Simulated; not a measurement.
# Yb2Au2Sb2, PBE: a self-consistent calculation at fixed positions

Program: an electronic-structure code (development build), plane waves with its own PAW datasets. The cell is strained, with displaced atoms. It was generated, and needn't be a real material.

## Input

Lengths are in Å, energies in eV and positions fractional. Keys for the starting density, mixing and convergence are left out.

```yaml
crystal:
  lattice:
    - [4.574739, 0.092617, 0.045255]
    - [-2.207161, 4.013992, -0.012973]
    - [0.08127, 0.02002, 8.131538]
  atoms:
    - { symbol: Yb, position: [0.986729, 0.99581, 0.243361] }
    - { symbol: Yb, position: [0.967641, 0.992241, 0.743258] }
    - { symbol: Au, position: [0.316817, 0.651872, 0.043379] }
    - { symbol: Au, position: [0.695986, 0.358164, 0.545638] }
    - { symbol: Sb, position: [0.301532, 0.647097, 0.479397] }
    - { symbol: Sb, position: [0.665182, 0.352986, 0.983073] }
kpoints:
  mp_grid: { grid: [5, 5, 3], shift: [0.0, 0.5, 0.0] }
magnetization:
  spin_polarized: true
scf:
  occupations: { method: gaussian, width: 0.1652 }
hamiltonian:
  pseudopotentials: { kind: paw }
  xc: pbe
basis:
  ecutwfc: 420
```

## Result

- Free energy: -66861.8713 eV per cell, -11143.6452 eV per atom (its zero depends on the PAW datasets)
- Energy extrapolated to zero smearing: -66861.8578 eV per cell
- Valence electrons: 116
- k-points at the start of the run: 38
- Spin: collinear, with every site's spin moment under 0.01 μB

Electrons near each atom are the smooth valence density's integral over a sphere (radii in Å: Yb 1.40, Au 1.40, Sb 1.40). The spheres may overlap, only waves up to 11 Å⁻¹ are summed, and the values aren't ionic charges.

| Atom | Electrons |
|---|---|
| Yb 1 | 22.01 |
| Yb 2 | 22.01 |
| Au 3 | 17.96 |
| Au 4 | 17.98 |
| Sb 5 | 13.27 |
| Sb 6 | 13.25 |

Long-wave Fourier components of the smooth valence density, as the integral over the cell of the density times exp(-iG·r), in electrons:

| h k l | d, Å | Re | Im |
|---|---|---|---|
| 0 0 1 | 8.130 | 0.09 | -0.08 |
| 0 0 2 | 4.065 | 7.79 | -13.5 |
| 0 1 0 | 4.058 | 7.33 | 1.99 |
| 1 0 0 | 4.053 | 17.8 | 4.92 |
| 1 -1 0 | 3.917 | 12.4 | 3.03 |
| 1 0 1 | 3.656 | -14.4 | -6.08 |
| 0 1 1 | 3.637 | 8.09 | 4.30 |
| 0 1 -1 | 3.625 | -6.91 | 4.65 |
| 1 0 -1 | 3.599 | 8.37 | -5.58 |
| 1 -1 1 | 3.549 | 8.65 | 4.32 |
| 1 -1 -1 | 3.508 | -4.62 | 4.32 |
| 1 0 2 | 2.899 | -44.4 | -5.01 |
| 0 1 2 | 2.878 | -53.7 | 1.30 |
| 0 1 -2 | 2.866 | -53.1 | -2.83 |

This state isn't known to be the ground state.
